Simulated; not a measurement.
# Pd2K2Te2, a composed functional: a self-consistent calculation at fixed positions

Program: an electronic-structure code (development build), plane waves with its own PAW datasets. The cell is a known structure type with other elements put in, then strained and with its atoms displaced. It was generated, and needn't be a real material.

## Input

Lengths are in Å, energies in eV and positions fractional. Keys for the starting density, mixing and convergence are left out.

```yaml
crystal:
  lattice:
    - [2.311953, 4.003918, 0.014747]
    - [-2.309673, 4.002601, 0.017338]
    - [-0.005434, 0.038851, 9.693672]
  atoms:
    - { symbol: Pd, position: [0.344826, 0.342376, 0.259233] }
    - { symbol: Pd, position: [0.673292, 0.675634, 0.746474] }
    - { symbol: K, position: [0.020801, 0.979139, 0.019729] }
    - { symbol: K, position: [0.990289, 0.007837, 0.509542] }
    - { symbol: Te, position: [0.310659, 0.312067, 0.741349] }
    - { symbol: Te, position: [0.652517, 0.671022, 0.25589] }
kpoints:
  mp_grid: { grid: [3, 3, 1], shift: [0, 0, 0] }
magnetization:
  spin_polarized: false
scf:
  occupations: { method: gaussian, width: 0.1101 }
hamiltonian:
  pseudopotentials: { kind: paw }
  xc: { preset: r2scan0, exx: 0.28 }
basis:
  ecutwfc: 500
```

## Result

The hybrid ran on the mesh above. Its free energy and density were then corrected to a 5×5×2 mesh, by adding the change that an r2SCAN run showed between the two meshes.

- Free energy: -31047.6245 eV per cell, -5174.6041 eV per atom (its zero depends on the PAW datasets)
- Valence electrons: 86
- k-points at the start of the run: 5
- Spin: not polarised

Electrons near each atom are the smooth valence density's integral over a sphere (radii in Å: Pd 1.40, K 1.40, Te 1.40). The spheres may overlap, only waves up to 11 Å⁻¹ are summed, and the values aren't ionic charges.

| Atom | Electrons |
|---|---|
| Pd 1 | 17.33 |
| Pd 2 | 17.33 |
| K 3 | 7.83 |
| K 4 | 7.85 |
| Te 5 | 14.18 |
| Te 6 | 14.18 |

Long-wave Fourier components of the smooth valence density, as its integral over the cell times exp(-iG·r), in electrons:

| h k l | d, Å | Re | Im |
|---|---|---|---|
| 0 0 1 | 9.693 | -2.82 | -0.52 |
| 0 0 2 | 4.847 | -42.0 | -1.88 |
| 1 0 0 | 4.004 | -13.0 | -0.86 |
| 1 1 0 | 4.003 | -14.6 | -0.66 |
| 0 1 0 | 4.002 | -11.5 | 0.80 |
| 1 1 1 | 3.711 | 6.84 | -6.67 |
| 0 1 1 | 3.705 | -2.36 | 3.66 |
| 1 0 1 | 3.704 | -2.96 | 2.70 |
| 1 0 -1 | 3.696 | 4.87 | -3.75 |
| 0 1 -1 | 3.692 | 4.17 | -0.38 |
| 1 1 -1 | 3.690 | -4.75 | 5.45 |
| 0 0 3 | 3.231 | 5.34 | -1.10 |
| 1 1 2 | 3.099 | 32.5 | -0.98 |
| 0 1 2 | 3.093 | 30.4 | -2.26 |

This state isn't known to be the ground state.
